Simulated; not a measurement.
# N2CH6, r2SCAN: a self-consistent calculation at fixed positions

Program: an electronic-structure code (development build), plane waves with its own PAW datasets. The system is an isolated atom, molecule or cluster in a periodic box.

## Input

Lengths are in Å, energies in eV and positions fractional. Keys for the starting density, mixing and convergence are left out.

```yaml
crystal:
  lattice:
    - [12.471782, 0.0, 0.0]
    - [0.0, 12.149104, 0.0]
    - [0.0, 0.0, 13.207706]
  atoms:
    - { symbol: "N", position: [0.43251444, 0.514545316, 0.443756067] }
    - { symbol: "N", position: [0.536977875, 0.517984168, 0.483799311] }
    - { symbol: C, position: [0.52886623, 0.483709631, 0.588918172] }
    - { symbol: H, position: [0.391034599, 0.57846482, 0.474718274] }
    - { symbol: H, position: [0.43790379, 0.532843421, 0.369246418] }
    - { symbol: H, position: [0.558949413, 0.598579593, 0.484931968] }
    - { symbol: H, position: [0.608965401, 0.478626678, 0.623615728] }
    - { symbol: H, position: [0.479932301, 0.538287092, 0.630753582] }
    - { symbol: H, position: [0.495799626, 0.401420407, 0.592088718] }
kpoints:
  mp_grid: { grid: [1, 1, 1], shift: [0.0, 0.0, 0.0] }
magnetization:
  spin_polarized: false
scf:
  occupations: { method: fermi_dirac, width: 0.0839 }
  lower_state_search: "off"
hamiltonian:
  pseudopotentials: { kind: paw }
  xc: r2scan
basis:
  ecutwfc: 500
```

## Result

- Free energy: -1117.0747 eV per cell, -124.1194 eV per atom (its zero depends on the PAW datasets)
- Energy extrapolated to zero smearing: -1117.0747 eV per cell
- Valence electrons: 20
- k-points at the start of the run: 1
- Spin: not polarised

Electrons near each atom are the smooth valence density's integral over a sphere (radii in Å: N 1.02, C 1.06, H 0.66). The spheres may overlap, only waves up to 11 Å⁻¹ are summed, and the values aren't ionic charges.

| Atom | Electrons |
|---|---|
| N 1 | 5.56 |
| N 2 | 5.59 |
| C 3 | 4.77 |
| H 4 | 0.98 |
| H 5 | 0.99 |
| H 6 | 0.99 |
| H 7 | 0.87 |
| H 8 | 0.94 |
| H 9 | 0.89 |

Long-wave Fourier components of the smooth valence density, as its integral over the cell times exp(-iG·r), in electrons:

| h k l | d, Å | Re | Im |
|---|---|---|---|
| 0 0 1 | 13.208 | -17.6 | 0.79 |
| 1 0 0 | 12.472 | -18.2 | -0.33 |
| 0 1 0 | 12.149 | -18.9 | 1.15 |
| 1 0 1 | 9.068 | 14.5 | -0.51 |
| 1 0 -1 | 9.068 | 17.6 | 1.18 |
| 0 1 1 | 8.942 | 17.4 | -1.85 |
| 0 1 -1 | 8.942 | 15.8 | -0.46 |
| 1 1 0 | 8.703 | 17.6 | -0.69 |
| 1 -1 0 | 8.703 | 16.9 | 1.30 |
| 1 1 1 | 7.267 | -14.7 | 1.41 |
| 1 1 -1 | 7.267 | -16.1 | -0.05 |
| 1 -1 1 | 7.267 | -12.7 | -0.56 |
| 1 -1 -1 | 7.267 | -17.1 | -2.07 |
| 0 0 2 | 6.604 | 11.6 | -0.46 |

This state isn't known to be the ground state.
